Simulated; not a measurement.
# Ba2MoO6In, a composed functional +U: a self-consistent calculation at fixed positions

Program: an electronic-structure code (development build), plane waves with its own PAW datasets. The cell is a known structure type with other elements put in, then strained and with its atoms displaced. It was generated, and needn't be a real material.

## Input

Lengths are in Å, energies in eV and positions fractional. Keys for the starting density, mixing and convergence are left out.

```yaml
crystal:
  lattice:
    - [0.004333, 4.073918, 4.160741]
    - [4.157499, 0.015095, 4.149979]
    - [4.172759, 4.078416, -0.000165]
  atoms:
    - { symbol: Ba, position: [0.263371, 0.257783, 0.247557] }
    - { symbol: Ba, position: [0.735728, 0.765306, 0.728874] }
    - { symbol: Mo, position: [0.983269, 0.995711, 0.006079] }
    - { symbol: O, position: [0.741067, 0.238007, 0.244777] }
    - { symbol: O, position: [0.211508, 0.774408, 0.21381] }
    - { symbol: O, position: [0.233829, 0.803876, 0.753461] }
    - { symbol: O, position: [0.739181, 0.230099, 0.781929] }
    - { symbol: O, position: [0.194082, 0.269653, 0.761679] }
    - { symbol: O, position: [0.764824, 0.758192, 0.231699] }
    - { symbol: In, position: [0.49946, 0.489087, 0.497642] }
kpoints:
  mp_grid: { grid: [4, 4, 4], shift: [0.5, 0.0, 0.5] }
magnetization:
  spin_polarized: false
scf:
  occupations: { method: fermi_dirac }
  lower_state_search: "off"
hamiltonian:
  pseudopotentials: { kind: paw }
  xc:
    exchange: { pbe: { weight: 1.0, kappa: 1.223, mu: 0.1784 } }
    correlation: { pbe: { weight: 1.0, beta: 0.0656 } }
  hubbard:
    projectors: all-electron-ortho-atomic
    sites: [{ species: Mo, l: d, u_eff: 3.94 }]
basis:
  ecutwfc: 420
```

## Result

- Free energy: -25719.8881 eV per cell, -2571.9888 eV per atom (its zero depends on the PAW datasets)
- Energy extrapolated to zero smearing: -25719.8313 eV per cell
- Valence electrons: 83
- k-points at the start of the run: 32
- Spin: not polarised

Electrons near each atom are the smooth valence density's integral over a sphere (radii in Å: Ba 1.40, Mo 1.40, O 0.95, In 1.40). The spheres may overlap, only waves up to 11 Å⁻¹ are summed, and the values aren't ionic charges.

| Atom | Electrons |
|---|---|
| Ba 1 | 7.41 |
| Ba 2 | 7.40 |
| Mo 3 | 14.07 |
| O 4 | 5.72 |
| O 5 | 5.81 |
| O 6 | 5.73 |
| O 7 | 5.76 |
| O 8 | 5.68 |
| O 9 | 5.74 |
| In 10 | 11.57 |

Eigenvalues of the Hubbard occupation matrices (for one spin):

- Mo 3 4d: 0.33 0.34 0.38 0.40 0.66

Long-wave Fourier components of the smooth valence density, as its integral over the cell times exp(-iG·r), in electrons:

| h k l | d, Å | Re | Im |
|---|---|---|---|
| 1 1 1 | 4.775 | 7.07 | 0.33 |
| 0 0 1 | 4.775 | 3.42 | -0.49 |
| 1 0 0 | 4.768 | 2.95 | 1.55 |
| 0 1 0 | 4.751 | 4.16 | -0.79 |
| 0 1 1 | 4.163 | 18.8 | 1.23 |
| 1 1 0 | 4.155 | 18.4 | 3.24 |
| 1 0 1 | 4.069 | 19.3 | 0.77 |
| 1 0 -1 | 2.945 | 12.7 | 0.18 |
| 1 2 1 | 2.937 | 13.0 | 4.53 |
| 1 1 2 | 2.917 | 13.0 | 1.37 |
| 2 1 1 | 2.911 | 13.0 | -1.82 |
| 0 1 -1 | 2.903 | 12.4 | -0.06 |
| 1 -1 0 | 2.903 | 12.3 | -0.86 |
| 0 1 2 | 2.509 | 2.16 | -0.70 |

This state isn't known to be the ground state.
